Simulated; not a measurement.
# Pb2Ni4Al2, PBE: a self-consistent calculation at fixed positions

Program: an electronic-structure code (development build), plane waves with its own PAW datasets. The cell is a known structure type with other elements put in, then strained and with its atoms displaced. It was generated, and needn't be a real material.

## Input

Lengths are in Å, energies in eV and positions fractional. Keys for the starting density, mixing and convergence are left out.

```yaml
crystal:
  lattice:
    - [-0.004101, -0.025135, 5.634075]
    - [3.627285, -3.652574, 2.830558]
    - [3.606643, 3.627831, -2.835829]
  atoms:
    - { symbol: Pb, position: [0.244272, 0.003844, 0.992581] }
    - { symbol: Pb, position: [0.753812, 0.998934, 0.999576] }
    - { symbol: Ni, position: [0.659031, 0.504457, 0.837717] }
    - { symbol: Ni, position: [0.166425, 0.172692, 0.510589] }
    - { symbol: Ni, position: [0.331989, 0.496257, 0.164071] }
    - { symbol: Ni, position: [0.843248, 0.833312, 0.510299] }
    - { symbol: Al, position: [0.744484, 0.506792, 0.493293] }
    - { symbol: Al, position: [0.247777, 0.503548, 0.495106] }
kpoints:
  mp_grid: { grid: [4, 4, 4], shift: [0.0, 0.0, 0.5] }
magnetization:
  spin_polarized: false
scf:
  occupations: { method: fermi_dirac }
  lower_state_search: "off"
hamiltonian:
  pseudopotentials: { kind: paw }
  xc: pbe
basis:
  ecutwfc: 420
```

## Result

- Free energy: -48242.6574 eV per cell, -6030.3322 eV per atom (its zero depends on the PAW datasets)
- Energy extrapolated to zero smearing: -48242.5813 eV per cell
- Valence electrons: 106
- k-points at the start of the run: 32
- Spin: not polarised

Electrons near each atom are the smooth valence density's integral over a sphere (radii in Å: Pb 1.40, Ni 1.38, Al 1.40). The spheres may overlap, only waves up to 11 Å⁻¹ are summed, and the values aren't ionic charges.

| Atom | Electrons |
|---|---|
| Pb 1 | 12.11 |
| Pb 2 | 12.11 |
| Ni 3 | 17.50 |
| Ni 4 | 17.53 |
| Ni 5 | 17.56 |
| Ni 6 | 17.56 |
| Al 7 | 2.64 |
| Al 8 | 2.71 |

Long-wave Fourier components of the smooth valence density, as its integral over the cell times exp(-iG·r), in electrons:

| h k l | d, Å | Re | Im |
|---|---|---|---|
| 0 1 0 | 5.140 | 1.58 | -0.30 |
| 0 0 1 | 5.105 | 2.75 | 2.44 |
| 1 1 -1 | 4.469 | -0.07 | -0.23 |
| 1 0 -1 | 4.448 | -1.86 | -0.10 |
| 1 1 0 | 4.442 | 0.51 | 1.17 |
| 1 0 0 | 4.431 | 0.90 | -0.97 |
| 0 1 -1 | 3.627 | -9.02 | -1.44 |
| 0 1 1 | 3.617 | -10.2 | 1.61 |
| 1 2 -1 | 2.825 | 39.6 | 0.35 |
| 2 1 -1 | 2.817 | 38.0 | 1.53 |
| 1 2 0 | 2.816 | -38.9 | 1.48 |
| 1 1 -2 | 2.815 | -39.7 | -2.04 |
| 1 -1 -1 | 2.809 | -37.6 | -1.85 |
| 1 0 -2 | 2.807 | 40.0 | 2.48 |

This state isn't known to be the ground state.
